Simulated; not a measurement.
# RhAl, RPBE with spin-orbit coupling: a self-consistent calculation at fixed positions

Program: an electronic-structure code (development build), plane waves with its own PAW datasets. The cell is a known structure type with other elements put in, at an estimated volume. It was generated, and needn't be a real material.

## Input

Lengths are in Å, energies in eV and positions fractional. Keys for the starting density, mixing and convergence are left out.

```yaml
crystal:
  lattice:
    - [3.03283741, 0.0, 0.0]
    - [-1.5164187, 2.62651751, 0.0]
    - [0.0, 0.0, 2.95807505]
  atoms:
    - { symbol: Rh, position: [0.0, 0.0, 0.0], spin: 1, spin_axis: [0.0, 0.0, 1.0] }
    - { symbol: Al, position: [0.66667, 0.33333, 0.5] }
kpoints:
  mp_grid: { grid: [7, 7, 6], shift: [0.0, 0.0, 0.5] }
magnetization:
  noncollinear: true
  spin_orbit: true
scf:
  occupations: { method: fermi_dirac }
hamiltonian:
  pseudopotentials: { kind: paw_fr }
  xc: rpbe
basis:
  ecutwfc: 420
```

## Result

- Free energy: -6952.6635 eV per cell, -3476.3318 eV per atom (its zero depends on the PAW datasets)
- Energy extrapolated to zero smearing: -6952.6516 eV per cell
- Valence electrons: 20
- k-points at the start of the run: 36
- Spin: spinor wavefunctions, with every site's spin moment under 0.01 μB

Electrons near each atom are the smooth valence density's integral over a sphere (radii in Å: Rh 1.40, Al 1.40). The spheres may overlap, only waves up to 11 Å⁻¹ are summed, and the values aren't ionic charges.

| Atom | Electrons |
|---|---|
| Rh 1 | 17.05 |
| Al 2 | 3.58 |

Long-wave Fourier components of the smooth valence density, as its integral over the cell times exp(-iG·r), in electrons:

| h k l | d, Å | Re | Im |
|---|---|---|---|
| 0 0 1 | 2.958 | 10.1 | 0.00 |
| 0 1 0 | 2.627 | 9.37 | -0.24 |
| 1 0 0 | 2.627 | 9.37 | 0.24 |
| 1 -1 0 | 2.627 | 9.37 | -0.24 |
| 0 1 1 | 1.964 | 6.38 | -0.13 |
| 0 1 -1 | 1.964 | 6.38 | -0.13 |
| 1 0 1 | 1.964 | 6.38 | 0.13 |
| 1 0 -1 | 1.964 | 6.38 | 0.13 |
| 1 -1 1 | 1.964 | 6.38 | -0.13 |
| 1 -1 -1 | 1.964 | 6.38 | -0.13 |
| 1 1 0 | 1.516 | 3.72 | 0.00 |
| 1 -2 0 | 1.516 | 3.72 | 0.00 |
| 2 -1 0 | 1.516 | 3.72 | 0.00 |
| 0 0 2 | 1.479 | 3.51 | 0.00 |

This state isn't known to be the ground state.
